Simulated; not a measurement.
# HSnGaLi, r2SCAN: a self-consistent calculation at fixed positions

Program: an electronic-structure code (development build), plane waves with its own PAW datasets. The cell is a known structure type with other elements put in, at an estimated volume. It was generated, and needn't be a real material.

## Input

Lengths are in Å, energies in eV and positions fractional. Keys for the starting density, mixing and convergence are left out.

```yaml
crystal:
  lattice:
    - [2.035474, 3.52554, 0.0]
    - [-2.035474, 3.52554, 0.0]
    - [0.0, 0.0, 4.611891]
  atoms:
    - { symbol: H, position: [0.6667, 0.6666, 0.964] }
    - { symbol: Sn, position: [0.3333, 0.3334, 0.4465] }
    - { symbol: Ga, position: [0.6667, 0.6666, 0.6164] }
    - { symbol: Li, position: [0.0, 0.0, 0.0] }
kpoints:
  mp_grid: { grid: [5, 5, 4], shift: [0.0, 0.0, 0.5] }
magnetization:
  spin_polarized: false
scf:
  occupations: { method: gaussian, width: 0.0892 }
  lower_state_search: "off"
hamiltonian:
  pseudopotentials: { kind: paw }
  xc: r2scan
basis:
  ecutwfc: 500
```

## Result

- Free energy: -10049.4539 eV per cell, -2512.3635 eV per atom (its zero depends on the PAW datasets)
- Energy extrapolated to zero smearing: -10049.4489 eV per cell
- Valence electrons: 31
- k-points at the start of the run: 30
- Spin: not polarised

Electrons near each atom are the smooth valence density's integral over a sphere (radii in Å: H 0.66, Sn 1.40, Ga 1.40, Li 1.40). The spheres may overlap, only waves up to 11 Å⁻¹ are summed, and the values aren't ionic charges.

| Atom | Electrons |
|---|---|
| H 1 | 0.66 |
| Sn 2 | 12.51 |
| Ga 3 | 12.52 |
| Li 4 | 2.44 |

Long-wave Fourier components of the smooth valence density, as its integral over the cell times exp(-iG·r), in electrons:

| h k l | d, Å | Re | Im |
|---|---|---|---|
| 0 0 1 | 4.612 | -15.3 | 3.90 |
| 0 1 0 | 3.526 | -8.06 | 1.19 |
| 1 0 0 | 3.526 | -8.05 | 1.19 |
| 1 1 0 | 3.526 | -8.05 | -1.19 |
| 0 1 1 | 2.801 | 0.88 | -0.55 |
| 0 1 -1 | 2.801 | 15.6 | 2.90 |
| 1 0 1 | 2.801 | 0.87 | -0.54 |
| 1 0 -1 | 2.801 | 15.6 | 2.90 |
| 1 1 1 | 2.801 | 15.6 | -2.90 |
| 1 1 -1 | 2.801 | 0.87 | 0.54 |
| 0 0 2 | 2.306 | 7.91 | -3.52 |
| 1 -1 0 | 2.035 | 14.2 | 0.00 |
| 1 2 0 | 2.035 | 14.2 | 0.00 |
| 2 1 0 | 2.035 | 14.2 | 0.00 |

This state isn't known to be the ground state.
